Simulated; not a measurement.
# Y2Ge2Sn2, PBE: a self-consistent calculation at fixed positions

Program: an electronic-structure code (development build), plane waves with its own PAW datasets. The cell is a known structure type with other elements put in, then strained and with its atoms displaced. It was generated, and needn't be a real material.

## Input

Lengths are in Å, energies in eV and positions fractional. Keys for the starting density, mixing and convergence are left out.

```yaml
crystal:
  lattice:
    - [2.433666, 4.190134, 0.020887]
    - [-2.349549, 4.141569, 0.025494]
    - [-0.007321, 0.042551, 7.667643]
  atoms:
    - { symbol: "Y", position: [0.086962, 0.987469, 0.989632] }
    - { symbol: "Y", position: [0.009813, 0.949483, 0.552547] }
    - { symbol: Ge, position: [0.36102, 0.318765, 0.298783] }
    - { symbol: Ge, position: [0.721424, 0.6503, 0.855546] }
    - { symbol: Sn, position: [0.275652, 0.336765, 0.705183] }
    - { symbol: Sn, position: [0.653133, 0.715816, 0.182704] }
kpoints:
  mp_grid: { grid: [4, 5, 3], shift: [0.5, 0.0, 0.0] }
magnetization:
  spin_polarized: false
scf:
  occupations: { method: fermi_dirac }
  lower_state_search: "off"
hamiltonian:
  pseudopotentials: { kind: paw }
  xc: pbe
basis:
  ecutwfc: 420
```

## Result

- Free energy: -28335.5948 eV per cell, -4722.5991 eV per atom (its zero depends on the PAW datasets)
- Energy extrapolated to zero smearing: -28335.5167 eV per cell
- Valence electrons: 78
- k-points at the start of the run: 30
- Spin: not polarised

Electrons near each atom are the smooth valence density's integral over a sphere (radii in Å: Y 1.40, Ge 1.40, Sn 1.40). The spheres may overlap, only waves up to 11 Å⁻¹ are summed, and the values aren't ionic charges.

| Atom | Electrons |
|---|---|
| Y 1 | 8.98 |
| Y 2 | 8.88 |
| Ge 3 | 12.77 |
| Ge 4 | 13.10 |
| Sn 5 | 12.48 |
| Sn 6 | 12.44 |

Long-wave Fourier components of the smooth valence density, as its integral over the cell times exp(-iG·r), in electrons:

| h k l | d, Å | Re | Im |
|---|---|---|---|
| 0 0 1 | 7.667 | 6.31 | 2.22 |
| 1 0 0 | 4.184 | -3.61 | -3.47 |
| 1 1 0 | 4.165 | -14.3 | -0.25 |
| 0 1 0 | 4.112 | -5.11 | 2.93 |
| 0 0 2 | 3.834 | -14.6 | 1.15 |
| 1 0 1 | 3.679 | -1.14 | 22.9 |
| 1 1 1 | 3.677 | -1.22 | -16.9 |
| 1 0 -1 | 3.667 | -1.88 | 0.79 |
| 1 1 -1 | 3.643 | -6.67 | -16.5 |
| 0 1 1 | 3.635 | -1.82 | 11.7 |
| 0 1 -1 | 3.613 | -0.68 | 14.1 |
| 1 1 2 | 2.837 | 22.4 | -10.7 |
| 1 0 2 | 2.832 | 13.1 | -0.37 |
| 1 0 -2 | 2.821 | 21.2 | 6.67 |

This state isn't known to be the ground state.
